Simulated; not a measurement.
# Cl4I2Bi2K2, r2SCAN: a self-consistent calculation at fixed positions

Program: an electronic-structure code (development build), plane waves with its own PAW datasets. The cell is a known structure type with other elements put in, at an estimated volume. It was generated, and needn't be a real material.

## Input

Lengths are in Å, energies in eV and positions fractional. Keys for the starting density, mixing and convergence are left out.

```yaml
crystal:
  lattice:
    - [6.645136, 0.0, 0.0]
    - [3.322568, -7.701907, 0.0]
    - [0.0, 0.0, -6.394674]
  atoms:
    - { symbol: Cl, position: [0.251, 0.0, 0.0] }
    - { symbol: Cl, position: [0.749, 0.0, 0.5] }
    - { symbol: Cl, position: [0.749, 0.0, 0.0] }
    - { symbol: Cl, position: [0.251, 0.0, 0.5] }
    - { symbol: I, position: [0.748, 0.504, 0.75] }
    - { symbol: I, position: [0.252, 0.496, 0.25] }
    - { symbol: Bi, position: [0.0689, 0.8622, 0.75] }
    - { symbol: Bi, position: [0.9311, 0.1378, 0.25] }
    - { symbol: K, position: [0.3971, 0.2058, 0.75] }
    - { symbol: K, position: [0.6029, 0.7942, 0.25] }
kpoints:
  mp_grid: { grid: [3, 3, 3], shift: [0.0, 0.5, 0.5] }
magnetization:
  spin_polarized: false
scf:
  occupations: { method: fermi_dirac }
  lower_state_search: "off"
hamiltonian:
  pseudopotentials: { kind: paw }
  xc: r2scan
basis:
  ecutwfc: 500
```

## Result

- Free energy: -47304.4088 eV per cell, -4730.4409 eV per atom (its zero depends on the PAW datasets)
- Energy extrapolated to zero smearing: -47304.3302 eV per cell
- Valence electrons: 110
- k-points at the start of the run: 8
- Spin: not polarised

Electrons near each atom are the smooth valence density's integral over a sphere (radii in Å: Cl 1.28, I 1.40, Bi 1.40, K 1.40). The spheres may overlap, only waves up to 11 Å⁻¹ are summed, and the values aren't ionic charges.

| Atom | Electrons |
|---|---|
| Cl 1 | 6.37 |
| Cl 2 | 6.37 |
| Cl 3 | 6.37 |
| Cl 4 | 6.37 |
| I 5 | 15.07 |
| I 6 | 15.07 |
| Bi 7 | 12.78 |
| Bi 8 | 12.78 |
| K 9 | 7.91 |
| K 10 | 7.91 |

Long-wave Fourier components of the smooth valence density, as its integral over the cell times exp(-iG·r), in electrons:

| h k l | d, Å | Re | Im |
|---|---|---|---|
| 0 1 0 | 7.702 | 15.2 | 0.00 |
| 1 0 0 | 6.102 | 9.96 | 0.00 |
| 1 1 0 | 6.102 | 9.96 | 0.00 |
| 0 1 1 | 4.920 | -4.57 | 0.00 |
| 0 1 -1 | 4.920 | 4.57 | 0.00 |
| 1 0 1 | 4.415 | -9.52 | 0.00 |
| 1 0 -1 | 4.415 | 9.52 | 0.00 |
| 1 1 1 | 4.415 | 9.52 | 0.00 |
| 1 1 -1 | 4.415 | -9.52 | 0.00 |
| 1 -1 0 | 4.063 | 10.7 | 0.00 |
| 1 2 0 | 4.063 | 10.7 | 0.00 |
| 0 2 0 | 3.851 | 29.6 | 0.00 |
| 1 -1 1 | 3.429 | 50.1 | 0.00 |
| 1 -1 -1 | 3.429 | -50.1 | 0.00 |

This state isn't known to be the ground state.
